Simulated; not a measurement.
# GeSe4SrLa2, a composed functional: a self-consistent calculation at fixed positions

Program: an electronic-structure code (development build), plane waves with its own PAW datasets. The cell is a known structure type with other elements put in, at an estimated volume. It was generated, and needn't be a real material.

## Input

Lengths are in Å, energies in eV and positions fractional. Keys for the starting density, mixing and convergence are left out.

```yaml
crystal:
  lattice:
    - [-3.623116, 3.623116, 4.292689]
    - [3.623116, -3.623116, 4.292689]
    - [3.623116, 3.623116, -4.292689]
  atoms:
    - { symbol: Ge, position: [0.5, 0.5, 0.0] }
    - { symbol: Se, position: [0.14205, 0.53335, 0.0] }
    - { symbol: Se, position: [0.46665, 0.46665, 0.6087] }
    - { symbol: Se, position: [0.53335, 0.14205, 0.0] }
    - { symbol: Se, position: [0.85795, 0.85795, 0.3913] }
    - { symbol: Sr, position: [0.0, 0.0, 0.0] }
    - { symbol: La, position: [0.75, 0.25, 0.5] }
    - { symbol: La, position: [0.25, 0.75, 0.5] }
kpoints:
  mp_grid: { grid: [3, 3, 4], shift: [0.0, 0.0, 0.0] }
magnetization:
  spin_polarized: false
scf:
  occupations: { method: tetrahedron }
  lower_state_search: "off"
hamiltonian:
  pseudopotentials: { kind: paw }
  xc: { exchange: { rpw86: 0.69, rpbe: 0.31 }, correlation: lda }
basis:
  ecutwfc: 420
```

## Result

- Free energy: -42819.8171 eV per cell, -5352.4771 eV per atom (its zero depends on the PAW datasets)
- Valence electrons: 110
- k-points at the start of the run: 14
- Spin: not polarised

Electrons near each atom are the smooth valence density's integral over a sphere (radii in Å: Ge 1.40, Se 1.40, Sr 1.40, La 1.40). The spheres may overlap, only waves up to 11 Å⁻¹ are summed, and the values aren't ionic charges.

| Atom | Electrons |
|---|---|
| Ge 1 | 13.05 |
| Se 2 | 15.32 |
| Se 3 | 15.32 |
| Se 4 | 15.32 |
| Se 5 | 15.32 |
| Sr 6 | 7.96 |
| La 7 | 8.44 |
| La 8 | 8.44 |

Long-wave Fourier components of the smooth valence density, as its integral over the cell times exp(-iG·r), in electrons:

| h k l | d, Å | Re | Im |
|---|---|---|---|
| 0 1 0 | 5.537 | -14.7 | 0.00 |
| 0 1 -1 | 5.537 | -14.7 | 0.00 |
| 1 0 0 | 5.537 | -14.7 | 0.00 |
| 1 0 -1 | 5.537 | -14.7 | 0.00 |
| 0 0 1 | 5.124 | 10.4 | 0.00 |
| 1 -1 0 | 5.124 | 10.3 | 0.00 |
| 1 1 -1 | 4.293 | -18.9 | 0.00 |
| 1 -1 -1 | 3.623 | -11.0 | 0.00 |
| 1 -1 1 | 3.623 | -11.0 | 0.00 |
| 0 2 -1 | 3.291 | 22.2 | -36.9 |
| 1 1 -2 | 3.291 | 22.2 | 36.9 |
| 2 0 -1 | 3.291 | 22.2 | -36.9 |
| 1 1 0 | 3.291 | 22.2 | 36.9 |
| 0 1 1 | 3.032 | 0.98 | -22.5 |

This state isn't known to be the ground state.
